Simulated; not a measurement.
# VBa7F16, r2SCAN: a self-consistent calculation at fixed positions

Program: an electronic-structure code (development build), plane waves with its own PAW datasets. The cell is a crystal's, with a point defect. It was generated, and needn't be a real material.

## Input

Lengths are in Å, energies in eV and positions fractional. Keys for the starting density, mixing and convergence are left out.

```yaml
crystal:
  lattice:
    - [0.0, 6.2335018, 6.2335018]
    - [6.2335018, 0.0, 6.2335018]
    - [6.2335018, 6.2335018, 0.0]
  atoms:
    - { symbol: V, position: [0.0, 0.0, 0.0] }
    - { symbol: Ba, position: [0.0, 0.0, 0.5] }
    - { symbol: Ba, position: [0.0, 0.5, 0.0] }
    - { symbol: Ba, position: [0.0, 0.5, 0.5] }
    - { symbol: Ba, position: [0.5, 0.0, 0.0] }
    - { symbol: Ba, position: [0.5, 0.0, 0.5] }
    - { symbol: Ba, position: [0.5, 0.5, 0.0] }
    - { symbol: Ba, position: [0.5, 0.5, 0.5] }
    - { symbol: F, position: [0.125, 0.125, 0.125] }
    - { symbol: F, position: [0.125, 0.125, 0.625] }
    - { symbol: F, position: [0.125, 0.625, 0.125] }
    - { symbol: F, position: [0.125, 0.625, 0.625] }
    - { symbol: F, position: [0.625, 0.125, 0.125] }
    - { symbol: F, position: [0.625, 0.125, 0.625] }
    - { symbol: F, position: [0.625, 0.625, 0.125] }
    - { symbol: F, position: [0.625, 0.625, 0.625] }
    - { symbol: F, position: [0.375, 0.375, 0.375] }
    - { symbol: F, position: [0.375, 0.375, 0.875] }
    - { symbol: F, position: [0.375, 0.875, 0.375] }
    - { symbol: F, position: [0.375, 0.875, 0.875] }
    - { symbol: F, position: [0.875, 0.375, 0.375] }
    - { symbol: F, position: [0.875, 0.375, 0.875] }
    - { symbol: F, position: [0.875, 0.875, 0.375] }
    - { symbol: F, position: [0.875, 0.875, 0.875] }
kpoints:
  mp_grid: { grid: [3, 3, 3], shift: [0.0, 0.0, 0.0] }
magnetization:
  spin_polarized: true
  initial_magnetization: 2.0
scf:
  occupations: { method: gaussian, width: 0.0721 }
hamiltonian:
  pseudopotentials: { kind: paw }
  xc: r2scan
basis:
  ecutwfc: 500
total_charge: 1
```

## Result

- Free energy: -57674.7848 eV per cell, -2403.1160 eV per atom (its zero depends on the PAW datasets)
- Energy extrapolated to zero smearing: -57674.7848 eV per cell
- Valence electrons: 194
- k-points at the start of the run: 4
- Spin: collinear
- Total spin moment of the cell: about -2.0 μB

Electrons near each atom are the smooth valence density's integral over a sphere (radii in Å: V 1.40, Ba 1.40, F 0.96). The spheres may overlap, only waves up to 11 Å⁻¹ are summed, and the values aren't ionic charges. The spin moments are the program's own, from other spheres that don't overlap.

| Atom | Electrons | Spin moment, μB |
|---|---|---|
| V 1 | 10.87 | -2.21 |
| Ba 2 | 7.32 | 0.00 |
| Ba 3 | 7.32 | 0.00 |
| Ba 4 | 7.32 | 0.00 |
| Ba 5 | 7.32 | 0.00 |
| Ba 6 | 7.32 | 0.00 |
| Ba 7 | 7.32 | 0.00 |
| Ba 8 | 7.32 | 0.00 |
| F 9 | 6.67 | 0.05 |
| F 10 | 6.67 | 0.05 |
| F 11 | 6.67 | 0.05 |
| F 12 | 6.72 | 0.00 |
| F 13 | 6.67 | 0.05 |
| F 14 | 6.72 | 0.00 |
| F 15 | 6.72 | 0.00 |
| F 16 | 6.72 | 0.00 |
| F 17 | 6.72 | 0.00 |
| F 18 | 6.72 | 0.00 |
| F 19 | 6.72 | 0.00 |
| F 20 | 6.67 | 0.05 |
| F 21 | 6.72 | 0.00 |
| F 22 | 6.67 | 0.05 |
| F 23 | 6.67 | 0.05 |
| F 24 | 6.67 | 0.05 |

Long-wave Fourier components of the smooth valence density, as its integral over the cell times exp(-iG·r), in electrons:

| h k l | d, Å | Re | Im |
|---|---|---|---|
| 0 1 0 | 7.198 | 3.29 | 0.00 |
| 1 0 0 | 7.198 | 3.29 | 0.00 |
| 1 1 1 | 7.198 | 3.29 | 0.00 |
| 0 0 1 | 7.198 | 3.29 | 0.00 |
| 0 1 1 | 6.234 | 3.63 | 0.00 |
| 1 0 1 | 6.234 | 3.63 | 0.00 |
| 1 1 0 | 6.234 | 3.63 | 0.00 |
| 0 1 -1 | 4.408 | 3.95 | 0.00 |
| 1 0 -1 | 4.408 | 3.95 | 0.00 |
| 1 1 2 | 4.408 | 3.95 | 0.00 |
| 1 2 1 | 4.408 | 3.95 | 0.00 |
| 1 -1 0 | 4.408 | 3.95 | 0.00 |
| 2 1 1 | 4.408 | 3.95 | 0.00 |
| 1 2 2 | 3.759 | 4.39 | 0.00 |

This state isn't known to be the ground state.
